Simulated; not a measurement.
# Na2Ir2Zn2Ag4, r2SCAN: a self-consistent calculation at fixed positions

Program: an electronic-structure code (development build), plane waves with its own PAW datasets. The cell is a stack of two films. It was generated, and needn't be a real material.

## Input

Lengths are in Å, energies in eV and positions fractional. Keys for the starting density, mixing and convergence are left out.

```yaml
crystal:
  lattice:
    - [5.852794, -0.055691, 0.127411]
    - [0.036786, -4.155688, -0.003398]
    - [0.184253, 0.00744, 9.222923]
  atoms:
    - { symbol: Na, position: [0.132516, 0.737822, 0.107714] }
    - { symbol: Na, position: [0.645662, 0.243995, 0.210553] }
    - { symbol: Ir, position: [0.132049, 0.590486, 0.523482] }
    - { symbol: Ir, position: [0.64796, 0.101229, 0.798624] }
    - { symbol: Zn, position: [0.640533, 0.603783, 0.521391] }
    - { symbol: Zn, position: [0.144941, 0.110809, 0.796878] }
    - { symbol: Ag, position: [0.382399, 0.084159, 0.520049] }
    - { symbol: Ag, position: [0.879953, 0.592325, 0.802304] }
    - { symbol: Ag, position: [0.882127, 0.106059, 0.52923] }
    - { symbol: Ag, position: [0.392147, 0.60965, 0.7956] }
kpoints:
  mp_grid: { grid: [3, 4, 2], shift: [0.0, 0.0, 0.0] }
magnetization:
  spin_polarized: false
scf:
  occupations: { method: fermi_dirac, width: 0.0401 }
  lower_state_search: "off"
hamiltonian:
  pseudopotentials: { kind: paw }
  xc: r2scan
basis:
  ecutwfc: 500
```

## Result

- Free energy: -63936.3829 eV per cell, -6393.6383 eV per atom (its zero depends on the PAW datasets)
- Energy extrapolated to zero smearing: -63936.3729 eV per cell
- Valence electrons: 152
- k-points at the start of the run: 14
- Spin: not polarised

Electrons near each atom are the smooth valence density's integral over a sphere (radii in Å: Na 1.40, Ir 1.40, Zn 1.40, Ag 1.40). The spheres may overlap, only waves up to 11 Å⁻¹ are summed, and the values aren't ionic charges.

| Atom | Electrons |
|---|---|
| Na 1 | 8.15 |
| Na 2 | 8.14 |
| Ir 3 | 15.96 |
| Ir 4 | 15.99 |
| Zn 5 | 11.35 |
| Zn 6 | 11.33 |
| Ag 7 | 18.33 |
| Ag 8 | 18.39 |
| Ag 9 | 18.38 |
| Ag 10 | 18.34 |

Long-wave Fourier components of the smooth valence density, as its integral over the cell times exp(-iG·r), in electrons:

| h k l | d, Å | Re | Im |
|---|---|---|---|
| 0 0 1 | 9.217 | -35.2 | 56.7 |
| 1 0 0 | 5.848 | 0.52 | 2.16 |
| 1 0 1 | 5.034 | -1.75 | 0.80 |
| 1 0 -1 | 4.847 | 1.20 | 1.39 |
| 0 0 2 | 4.608 | 2.66 | 4.81 |
| 0 1 0 | 4.155 | -0.42 | -0.14 |
| 0 1 -1 | 3.791 | -3.18 | 13.9 |
| 0 1 1 | 3.785 | -14.0 | 4.28 |
| 1 0 2 | 3.695 | 4.05 | -14.6 |
| 1 0 -2 | 3.548 | 12.5 | -4.37 |
| 1 1 0 | 3.417 | 8.61 | 9.50 |
| 1 -1 0 | 3.358 | -17.4 | -5.58 |
| 1 1 1 | 3.228 | 13.3 | -2.63 |
| 1 -1 1 | 3.182 | -11.6 | 0.98 |

This state isn't known to be the ground state.
